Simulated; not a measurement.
# Tb2Ni2O6, PBE: a self-consistent calculation at fixed positions

Program: an electronic-structure code (development build), plane waves with its own PAW datasets. The cell is a known structure type with other elements put in, at an estimated volume. It was generated, and needn't be a real material.

## Input

Lengths are in Å, energies in eV and positions fractional. Keys for the starting density, mixing and convergence are left out.

```yaml
crystal:
  lattice:
    - [2.66611842, 1.53928431, 4.2698958]
    - [-2.66611842, 1.53928431, 4.2698958]
    - [0.0, -3.07856862, 4.2698958]
  atoms:
    - { symbol: Tb, position: [0.25, 0.25, 0.25], spin: 6.0 }
    - { symbol: Tb, position: [0.75, 0.75, 0.75], spin: 6.0 }
    - { symbol: Ni, position: [0.0, 0.0, 0.0], spin: 2.0 }
    - { symbol: Ni, position: [0.5, 0.5, 0.5], spin: 2.0 }
    - { symbol: O, position: [0.7968, 0.7032, 0.25] }
    - { symbol: O, position: [0.25, 0.7968, 0.7032] }
    - { symbol: O, position: [0.7032, 0.25, 0.7968] }
    - { symbol: O, position: [0.2032, 0.2968, 0.75] }
    - { symbol: O, position: [0.75, 0.2032, 0.2968] }
    - { symbol: O, position: [0.2968, 0.75, 0.2032] }
kpoints:
  mp_grid: { grid: [4, 4, 4], shift: [0.5, 0.5, 0.5] }
magnetization:
  spin_polarized: true
scf:
  occupations: { method: fermi_dirac }
hamiltonian:
  pseudopotentials: { kind: paw }
  xc: pbe
basis:
  ecutwfc: 420
```

## Result

- Free energy: -34977.0459 eV per cell, -3497.7046 eV per atom (its zero depends on the PAW datasets)
- Energy extrapolated to zero smearing: -34976.8602 eV per cell
- Valence electrons: 110
- k-points at the start of the run: 32 (the crystal's symmetry wasn't imposed)
- Spin: collinear
- Total spin moment of the cell: about 12.3 μB

Electrons near each atom are the smooth valence density's integral over a sphere (radii in Å: Tb 1.40, Ni 1.38, O 0.95). The spheres may overlap, only waves up to 11 Å⁻¹ are summed, and the values aren't ionic charges. The spin moments are the program's own, from other spheres that don't overlap.

| Atom | Electrons | Spin moment, μB |
|---|---|---|
| Tb 1 | 16.63 | 5.88 |
| Tb 2 | 16.63 | 5.88 |
| Ni 3 | 19.04 | 0.09 |
| Ni 4 | 19.04 | 0.09 |
| O 5 | 5.71 | 0.03 |
| O 6 | 5.71 | 0.03 |
| O 7 | 5.71 | 0.03 |
| O 8 | 5.71 | 0.03 |
| O 9 | 5.71 | 0.03 |
| O 10 | 5.71 | 0.03 |

Long-wave Fourier components of the smooth valence density, as its integral over the cell times exp(-iG·r), in electrons:

| h k l | d, Å | Re | Im |
|---|---|---|---|
| 1 1 0 | 3.746 | 11.9 | 0.00 |
| 0 1 1 | 3.746 | 11.9 | 0.00 |
| 1 0 1 | 3.746 | 11.9 | 0.00 |
| 0 1 -1 | 2.666 | 37.2 | 0.00 |
| 1 0 -1 | 2.666 | 37.2 | 0.00 |
| 1 -1 0 | 2.666 | 37.2 | 0.00 |
| 1 1 2 | 2.632 | 38.3 | 0.00 |
| 2 1 1 | 2.632 | 38.3 | 0.00 |
| 1 2 1 | 2.632 | 38.3 | 0.00 |
| 1 0 2 | 2.261 | -8.06 | 0.00 |
| 2 1 0 | 2.261 | -8.07 | 0.00 |
| 0 1 2 | 2.261 | 8.06 | 0.00 |
| 1 2 0 | 2.261 | 8.07 | 0.00 |
| 0 2 1 | 2.261 | -8.06 | 0.00 |

This state isn't known to be the ground state. An open f shell has many self-consistent states, and a run often ends in a higher one.
